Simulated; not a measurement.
# I4F4O8, PBE: a self-consistent calculation at fixed positions

Program: an electronic-structure code (development build), plane waves with its own PAW datasets. The cell is strained, with displaced atoms. It was generated, and needn't be a real material.

## Input

Lengths are in Å, energies in eV and positions fractional. Keys for the starting density, mixing and convergence are left out.

```yaml
crystal:
  lattice:
    - [5.532319, -0.038337, 0.091545]
    - [-0.039922, 5.682561, -0.077583]
    - [0.12936, -0.105278, 7.741164]
  atoms:
    - { symbol: I, position: [0.21346, 0.607402, 0.159641] }
    - { symbol: I, position: [0.281085, 0.401014, 0.67198] }
    - { symbol: I, position: [0.725039, 0.908948, 0.83474] }
    - { symbol: I, position: [0.809986, 0.100962, 0.346135] }
    - { symbol: F, position: [0.375361, 0.335694, 0.087949] }
    - { symbol: F, position: [0.134648, 0.676823, 0.584413] }
    - { symbol: F, position: [0.857618, 0.174032, 0.904241] }
    - { symbol: F, position: [0.620191, 0.829202, 0.406622] }
    - { symbol: O, position: [0.933622, 0.454117, 0.23763] }
    - { symbol: O, position: [0.571835, 0.575797, 0.740439] }
    - { symbol: O, position: [0.45389, 0.048526, 0.775826] }
    - { symbol: O, position: [0.063774, 0.946851, 0.245186] }
    - { symbol: O, position: [0.08691, 0.660521, 0.937327] }
    - { symbol: O, position: [0.374965, 0.330753, 0.442527] }
    - { symbol: O, position: [0.601256, 0.842711, 0.055822] }
    - { symbol: O, position: [0.897473, 0.18129, 0.547944] }
kpoints:
  mp_grid: { grid: [3, 3, 3], shift: [0.0, 0.0, 0.5] }
magnetization:
  spin_polarized: false
scf:
  occupations: { method: fermi_dirac }
  lower_state_search: "off"
hamiltonian:
  pseudopotentials: { kind: paw }
  xc: pbe
basis:
  ecutwfc: 420
```

## Result

- Free energy: -37802.1277 eV per cell, -2362.6330 eV per atom (its zero depends on the PAW datasets)
- Energy extrapolated to zero smearing: -37802.1277 eV per cell
- Valence electrons: 144
- k-points at the start of the run: 14
- Spin: not polarised

Electrons near each atom are the smooth valence density's integral over a sphere (radii in Å: I 1.40, F 0.96, O 0.95). The spheres may overlap, only waves up to 11 Å⁻¹ are summed, and the values aren't ionic charges.

| Atom | Electrons |
|---|---|
| I 1 | 15.59 |
| I 2 | 15.33 |
| I 3 | 16.16 |
| I 4 | 16.09 |
| F 5 | 6.74 |
| F 6 | 6.70 |
| F 7 | 6.84 |
| F 8 | 6.71 |
| O 9 | 5.69 |
| O 10 | 5.63 |
| O 11 | 5.75 |
| O 12 | 5.77 |
| O 13 | 5.61 |
| O 14 | 5.62 |
| O 15 | 5.65 |
| O 16 | 5.83 |

Long-wave Fourier components of the smooth valence density, as the integral over the cell of the density times exp(-iG·r), in electrons:

| h k l | d, Å | Re | Im |
|---|---|---|---|
| 0 0 1 | 7.736 | 1.04 | 0.95 |
| 0 1 0 | 5.681 | 0.59 | 0.72 |
| 1 0 0 | 5.530 | 2.94 | 0.34 |
| 0 1 -1 | 4.639 | -0.58 | 13.8 |
| 1 0 1 | 4.570 | -3.35 | -14.6 |
| 0 1 1 | 4.521 | 0.54 | 13.9 |
| 1 0 -1 | 4.430 | 0.04 | 14.9 |
| 1 -1 0 | 3.989 | -0.72 | 45.6 |
| 1 1 0 | 3.936 | 0.61 | 42.8 |
| 0 0 2 | 3.868 | -15.5 | 2.09 |
| 1 -1 1 | 3.609 | -7.96 | 8.73 |
| 1 1 1 | 3.515 | -9.05 | -10.7 |
| 1 1 -1 | 3.501 | -3.77 | 16.5 |
| 1 -1 -1 | 3.485 | -5.07 | -13.2 |

This state isn't known to be the ground state.
